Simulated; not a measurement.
# Ge4Eu4Sm4, a composed functional: a self-consistent calculation at fixed positions

Program: an electronic-structure code (development build), plane waves with its own PAW datasets. The cell is a known structure type with other elements put in, at an estimated volume. It was generated, and needn't be a real material.

## Input

Lengths are in Å, energies in eV and positions fractional. Keys for the starting density, mixing and convergence are left out.

```yaml
crystal:
  lattice:
    - [7.769919, 0.0, 0.0]
    - [0.0, 4.91759, 0.0]
    - [0.0, 0.0, 8.427577]
  atoms:
    - { symbol: Ge, position: [0.301, 0.25, 0.41] }
    - { symbol: Ge, position: [0.199, 0.75, 0.91] }
    - { symbol: Ge, position: [0.801, 0.25, 0.09] }
    - { symbol: Ge, position: [0.699, 0.75, 0.59] }
    - { symbol: Eu, position: [0.199, 0.25, 0.09] }
    - { symbol: Eu, position: [0.301, 0.75, 0.59] }
    - { symbol: Eu, position: [0.699, 0.25, 0.41] }
    - { symbol: Eu, position: [0.801, 0.75, 0.91] }
    - { symbol: Sm, position: [0.0, 0.25, 0.7] }
    - { symbol: Sm, position: [0.5, 0.75, 0.2] }
    - { symbol: Sm, position: [0.5, 0.25, 0.8] }
    - { symbol: Sm, position: [0.0, 0.75, 0.3] }
kpoints:
  mp_grid: { grid: [3, 4, 2], shift: [0.5, 0.5, 0.5] }
magnetization:
  spin_polarized: false
scf:
  occupations: { method: gaussian, width: 0.0119 }
  lower_state_search: "off"
hamiltonian:
  pseudopotentials: { kind: paw }
  xc: { exchange: { rpbe: 0.36, pbe: 0.64 }, correlation: vwn5 }
basis:
  ecutwfc: 420
```

## Result

- Free energy: -85949.1958 eV per cell, -7162.4330 eV per atom (its zero depends on the PAW datasets)
- Energy extrapolated to zero smearing: -85949.1941 eV per cell
- Valence electrons: 188
- k-points at the start of the run: 4
- Spin: not polarised

Electrons near each atom are the smooth valence density's integral over a sphere (radii in Å: Ge 1.40, Eu 1.40, Sm 1.40). The spheres may overlap, only waves up to 11 Å⁻¹ are summed, and the values aren't ionic charges.

| Atom | Electrons |
|---|---|
| Ge 1 | 13.08 |
| Ge 2 | 13.08 |
| Ge 3 | 13.08 |
| Ge 4 | 13.08 |
| Eu 5 | 14.92 |
| Eu 6 | 14.92 |
| Eu 7 | 14.92 |
| Eu 8 | 14.92 |
| Sm 9 | 13.76 |
| Sm 10 | 13.76 |
| Sm 11 | 13.76 |
| Sm 12 | 13.76 |

Long-wave Fourier components of the smooth valence density, as its integral over the cell times exp(-iG·r), in electrons:

| h k l | d, Å | Re | Im |
|---|---|---|---|
| 1 0 1 | 5.713 | 12.2 | 0.00 |
| 1 0 -1 | 5.713 | 12.2 | 0.00 |
| 0 1 1 | 4.247 | -8.01 | 0.00 |
| 0 1 -1 | 4.247 | 8.01 | 0.00 |
| 0 0 2 | 4.214 | 3.95 | 0.00 |
| 2 0 0 | 3.885 | -30.6 | 0.00 |
| 1 1 1 | 3.727 | -1.52 | 0.00 |
| 1 1 -1 | 3.727 | -1.52 | 0.00 |
| 1 -1 1 | 3.727 | 1.52 | 0.00 |
| 1 -1 -1 | 3.727 | 1.52 | 0.00 |
| 1 0 2 | 3.704 | -1.49 | 0.00 |
| 1 0 -2 | 3.704 | 1.49 | 0.00 |
| 2 0 1 | 3.528 | -0.44 | 0.00 |
| 2 0 -1 | 3.528 | 0.44 | 0.00 |

A later search on this cell and these settings reached a state 2.3 meV per atom lower, so the state above isn't the ground state.
